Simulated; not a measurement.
# Sr2H2I2, a composed functional: a self-consistent calculation at fixed positions

Program: an electronic-structure code (development build), plane waves with its own PAW datasets. The cell is a known structure type with other elements put in, at an estimated volume, with no exact symmetry. It was generated, and needn't be a real material.

## Input

Lengths are in Å, energies in eV and positions fractional. Keys for the starting density, mixing and convergence are left out.

```yaml
crystal:
  lattice:
    - [4.4306347, -0.04264639, -0.01092289]
    - [-0.04264639, 4.46271878, -0.01825526]
    - [-0.02111548, -0.03529167, 8.6398722]
  atoms:
    - { symbol: Sr, position: [0.99749, 0.51974, 0.189768] }
    - { symbol: Sr, position: [0.473326, 0.016227, 0.79421] }
    - { symbol: H, position: [0.056808, 0.028021, 0.966491] }
    - { symbol: H, position: [0.499286, 0.485342, 0.996325] }
    - { symbol: I, position: [0.981959, 0.439471, 0.696787] }
    - { symbol: I, position: [0.504101, 0.952291, 0.282435] }
kpoints:
  mp_grid: { grid: [4, 4, 2], shift: [0.5, 0.5, 0.0] }
magnetization:
  spin_polarized: false
scf:
  occupations: { method: cold, width: 0.155 }
  lower_state_search: "off"
hamiltonian:
  pseudopotentials: { kind: paw }
  xc: { exchange: { b88: 0.37, slater: 0.63 }, correlation: pbe }
basis:
  ecutwfc: 420
```

## Result

- Free energy: -21721.9279 eV per cell, -3620.3213 eV per atom (its zero depends on the PAW datasets)
- Energy extrapolated to zero smearing: -21721.9279 eV per cell
- Valence electrons: 56
- k-points at the start of the run: 16
- Spin: not polarised

Electrons near each atom are the smooth valence density's integral over a sphere (radii in Å: Sr 1.40, H 0.66, I 1.40). The spheres may overlap, only waves up to 11 Å⁻¹ are summed, and the values aren't ionic charges.

| Atom | Electrons |
|---|---|
| Sr 1 | 7.99 |
| Sr 2 | 8.03 |
| H 3 | 0.56 |
| H 4 | 0.55 |
| I 5 | 15.16 |
| I 6 | 15.16 |

Long-wave Fourier components of the smooth valence density, as its integral over the cell times exp(-iG·r), in electrons:

| h k l | d, Å | Re | Im |
|---|---|---|---|
| 0 0 1 | 8.640 | -0.64 | 0.01 |
| 0 1 0 | 4.462 | 0.37 | -1.12 |
| 1 0 0 | 4.430 | -0.06 | 0.49 |
| 0 0 2 | 4.320 | -30.3 | -3.49 |
| 0 1 -1 | 3.978 | -8.54 | 11.6 |
| 0 1 1 | 3.951 | 10.1 | -10.3 |
| 1 0 -1 | 3.950 | -1.13 | -13.7 |
| 1 0 1 | 3.934 | -0.90 | 11.5 |
| 1 -1 0 | 3.174 | -28.2 | 3.98 |
| 0 1 -2 | 3.116 | 0.71 | -16.1 |
| 1 1 0 | 3.114 | -27.3 | -7.87 |
| 1 0 -2 | 3.101 | 0.67 | 15.3 |
| 0 1 2 | 3.091 | -5.15 | 16.0 |
| 1 0 2 | 3.085 | 3.09 | -16.8 |

This state isn't known to be the ground state.
